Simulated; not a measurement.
# Co2Sc4, a composed functional: a self-consistent calculation at fixed positions

Program: an electronic-structure code (development build), plane waves with its own PAW datasets. The cell is a slab in vacuum. It was generated, and needn't be a real material.

## Input

Lengths are in Å, energies in eV and positions fractional. Keys for the starting density, mixing and convergence are left out.

```yaml
crystal:
  lattice:
    - [8.572428, 0.0, 0.0]
    - [-0.558474, 5.307289, 0.0]
    - [0.0, 0.0, 10.485091]
  atoms:
    - { symbol: Co, position: [0.134285, 0.175977, 0.087266] }
    - { symbol: Co, position: [0.36647, 0.494629, 0.175684] }
    - { symbol: Sc, position: [0.395278, 0.983226, 0.142051] }
    - { symbol: Sc, position: [0.850856, 0.089886, 0.149044] }
    - { symbol: Sc, position: [0.063459, 0.628541, 0.076171] }
    - { symbol: Sc, position: [0.733744, 0.608642, 0.07972] }
kpoints:
  mp_grid: { grid: [2, 4, 1], shift: [0.5, 0.0, 0.0] }
magnetization:
  spin_polarized: false
scf:
  occupations: { method: fermi_dirac, width: 0.0808 }
  lower_state_search: "off"
hamiltonian:
  pseudopotentials: { kind: paw }
  xc: { exchange: { rpw86: 0.77, rpbe: 0.23 }, correlation: pbe }
basis:
  ecutwfc: 420
```

## Result

- Free energy: -18895.7384 eV per cell, -3149.2897 eV per atom (its zero depends on the PAW datasets)
- Energy extrapolated to zero smearing: -18895.5915 eV per cell
- Valence electrons: 78
- k-points at the start of the run: 4
- Spin: not polarised

Electrons near each atom are the smooth valence density's integral over a sphere (radii in Å: Co 1.39, Sc 1.40). The spheres may overlap, only waves up to 11 Å⁻¹ are summed, and the values aren't ionic charges.

| Atom | Electrons |
|---|---|
| Co 1 | 16.45 |
| Co 2 | 16.24 |
| Sc 3 | 9.39 |
| Sc 4 | 9.52 |
| Sc 5 | 9.47 |
| Sc 6 | 9.46 |

Long-wave Fourier components of the smooth valence density, as its integral over the cell times exp(-iG·r), in electrons:

| h k l | d, Å | Re | Im |
|---|---|---|---|
| 0 0 1 | 10.485 | 52.5 | -49.6 |
| 1 0 0 | 8.525 | 6.29 | -16.4 |
| 1 0 1 | 6.615 | -2.41 | -7.86 |
| 1 0 -1 | 6.615 | 22.1 | -11.2 |
| 0 1 0 | 5.307 | -5.20 | -6.10 |
| 0 0 2 | 5.242 | 3.27 | -58.0 |
| 0 1 1 | 4.735 | -7.10 | -0.16 |
| 0 1 -1 | 4.735 | 2.54 | -7.43 |
| 1 -1 0 | 4.733 | 16.7 | 9.44 |
| 1 0 2 | 4.466 | 1.37 | -1.48 |
| 1 0 -2 | 4.466 | 26.9 | 7.85 |
| 1 -1 1 | 4.314 | 21.4 | -8.46 |
| 1 -1 -1 | 4.314 | 0.93 | 13.3 |
| 1 1 0 | 4.308 | -1.52 | -4.19 |

This state isn't known to be the ground state.
